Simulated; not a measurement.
# LiF3Fe2, r2SCAN +U: a self-consistent calculation at fixed positions

Program: an electronic-structure code (development build), plane waves with its own PAW datasets. The cell is a known structure type with other elements put in, at an estimated volume. It was generated, and needn't be a real material.

## Input

Lengths are in Å, energies in eV and positions fractional. Keys for the starting density, mixing and convergence are left out.

```yaml
crystal:
  lattice:
    - [3.06138325, 0.0, 0.0]
    - [-1.53069162, 2.65123611, 0.0]
    - [0.0, 0.0, 7.81471473]
  atoms:
    - { symbol: Li, position: [0.0, 0.0, 0.5] }
    - { symbol: F, position: [0.33333, 0.66667, 0.665] }
    - { symbol: F, position: [0.66667, 0.33333, 0.335] }
    - { symbol: F, position: [0.0, 0.0, 0.0] }
    - { symbol: Fe, position: [0.33333, 0.66667, 0.1647] }
    - { symbol: Fe, position: [0.66667, 0.33333, 0.8353] }
kpoints:
  mp_grid: { grid: [7, 7, 3], shift: [0.0, 0.0, 0.5] }
magnetization:
  spin_polarized: true
scf:
  occupations: { method: fermi_dirac }
hamiltonian:
  pseudopotentials: { kind: paw }
  xc: r2scan
  hubbard:
    projectors: all-electron-ortho-atomic
    sites: [{ species: Fe, l: d, u_eff: 1.96 }]
basis:
  ecutwfc: 500
```

## Result

- Free energy: -11605.5159 eV per cell, -1934.2527 eV per atom (its zero depends on the PAW datasets)
- Energy extrapolated to zero smearing: -11605.4838 eV per cell
- Valence electrons: 56
- k-points at the start of the run: 74 (the crystal's symmetry wasn't imposed)
- Spin: collinear
- Total spin moment of the cell: about 6.3 μB

Electrons near each atom are the smooth valence density's integral over a sphere (radii in Å: Li 1.40, F 0.96, Fe 1.40). The spheres may overlap, only waves up to 11 Å⁻¹ are summed, and the values aren't ionic charges. The spin moments are the program's own, from other spheres that don't overlap.

| Atom | Electrons | Spin moment, μB |
|---|---|---|
| Li 1 | 2.83 | 0.00 |
| F 2 | 6.76 | 0.04 |
| F 3 | 6.76 | 0.04 |
| F 4 | 6.79 | 0.07 |
| Fe 5 | 15.38 | 2.85 |
| Fe 6 | 15.38 | 2.85 |

Long-wave Fourier components of the smooth valence density, as its integral over the cell times exp(-iG·r), in electrons:

| h k l | d, Å | Re | Im |
|---|---|---|---|
| 0 0 1 | 7.815 | 12.6 | 0.00 |
| 0 0 2 | 3.907 | -10.1 | 0.00 |
| 0 1 0 | 2.651 | -9.03 | 0.00 |
| 1 0 0 | 2.651 | -9.05 | 0.00 |
| 1 -1 0 | 2.651 | -9.03 | 0.00 |
| 0 0 3 | 2.605 | -7.81 | 0.00 |
| 0 1 1 | 2.511 | 8.49 | 0.00 |
| 0 1 -1 | 2.511 | -7.62 | 0.00 |
| 1 0 1 | 2.511 | -7.67 | 0.00 |
| 1 0 -1 | 2.511 | 8.51 | 0.00 |
| 1 -1 1 | 2.511 | 8.49 | 0.00 |
| 1 -1 -1 | 2.511 | -7.62 | 0.00 |
| 0 1 2 | 2.194 | 33.4 | 0.00 |
| 0 1 -2 | 2.194 | -8.36 | 0.00 |

This state isn't known to be the ground state.
